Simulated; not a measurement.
# CeP2O6H2, PBE: a self-consistent calculation at fixed positions

Program: an electronic-structure code (development build), plane waves with its own PAW datasets. The cell is strained, with displaced atoms. It was generated, and needn't be a real material.

## Input

Lengths are in Å, energies in eV and positions fractional. Keys for the starting density, mixing and convergence are left out.

```yaml
crystal:
  lattice:
    - [2.792049, 4.919957, 0.05581]
    - [-2.810342, 4.930518, -0.009845]
    - [0.064778, 0.026183, 5.839462]
  atoms:
    - { symbol: Ce, position: [0.00491, 0.99409, 0.502853] }
    - { symbol: P, position: [0.672835, 0.668952, 0.201312] }
    - { symbol: P, position: [0.330962, 0.329807, 0.794867] }
    - { symbol: O, position: [0.818212, 0.810938, 0.284255] }
    - { symbol: O, position: [0.384729, 0.796786, 0.273408] }
    - { symbol: O, position: [0.819823, 0.361309, 0.277568] }
    - { symbol: O, position: [0.621841, 0.195307, 0.735846] }
    - { symbol: O, position: [0.180476, 0.196933, 0.714336] }
    - { symbol: O, position: [0.201958, 0.618947, 0.730174] }
    - { symbol: H, position: [0.665519, 0.669244, 0.942574] }
    - { symbol: H, position: [0.329077, 0.33759, 0.061517] }
kpoints:
  mp_grid: { grid: [4, 4, 3], shift: [0.0, 0.0, 0.5] }
magnetization:
  spin_polarized: false
scf:
  occupations: { method: fermi_dirac }
  lower_state_search: "off"
hamiltonian:
  pseudopotentials: { kind: paw }
  xc: pbe
basis:
  ecutwfc: 420
```

## Result

- Free energy: -11530.5192 eV per cell, -1048.2290 eV per atom (its zero depends on the PAW datasets)
- Energy extrapolated to zero smearing: -11530.5181 eV per cell
- Valence electrons: 60
- k-points at the start of the run: 26
- Spin: not polarised

Electrons near each atom are the smooth valence density's integral over a sphere (radii in Å: Ce 1.40, P 1.39, O 0.95, H 0.66). The spheres may overlap, only waves up to 11 Å⁻¹ are summed, and the values aren't ionic charges.

| Atom | Electrons |
|---|---|
| Ce 1 | 9.35 |
| P 2 | 9.00 |
| P 3 | 9.72 |
| O 4 | 5.93 |
| O 5 | 5.98 |
| O 6 | 5.84 |
| O 7 | 5.99 |
| O 8 | 5.95 |
| O 9 | 5.96 |
| H 10 | 0.69 |
| H 11 | 0.68 |

Long-wave Fourier components of the smooth valence density, as its integral over the cell times exp(-iG·r), in electrons:

| h k l | d, Å | Re | Im |
|---|---|---|---|
| 0 0 1 | 5.838 | -10.4 | 0.23 |
| 1 1 0 | 4.925 | 5.19 | 0.26 |
| 0 1 0 | 4.877 | 3.69 | -0.24 |
| 1 0 0 | 4.861 | 4.54 | -0.33 |
| 1 1 1 | 3.782 | -21.7 | 0.49 |
| 1 0 1 | 3.781 | 6.75 | -0.17 |
| 0 1 -1 | 3.772 | -22.6 | 0.18 |
| 1 1 -1 | 3.748 | 7.27 | 0.38 |
| 0 1 1 | 3.715 | 7.27 | -0.51 |
| 1 0 -1 | 3.692 | -22.6 | 0.65 |
| 0 0 2 | 2.919 | -22.0 | 0.59 |
| 1 2 0 | 2.837 | 0.53 | 0.28 |
| 2 1 0 | 2.828 | 0.43 | -0.51 |
| 1 -1 0 | 2.801 | 1.02 | 1.40 |

This state isn't known to be the ground state.
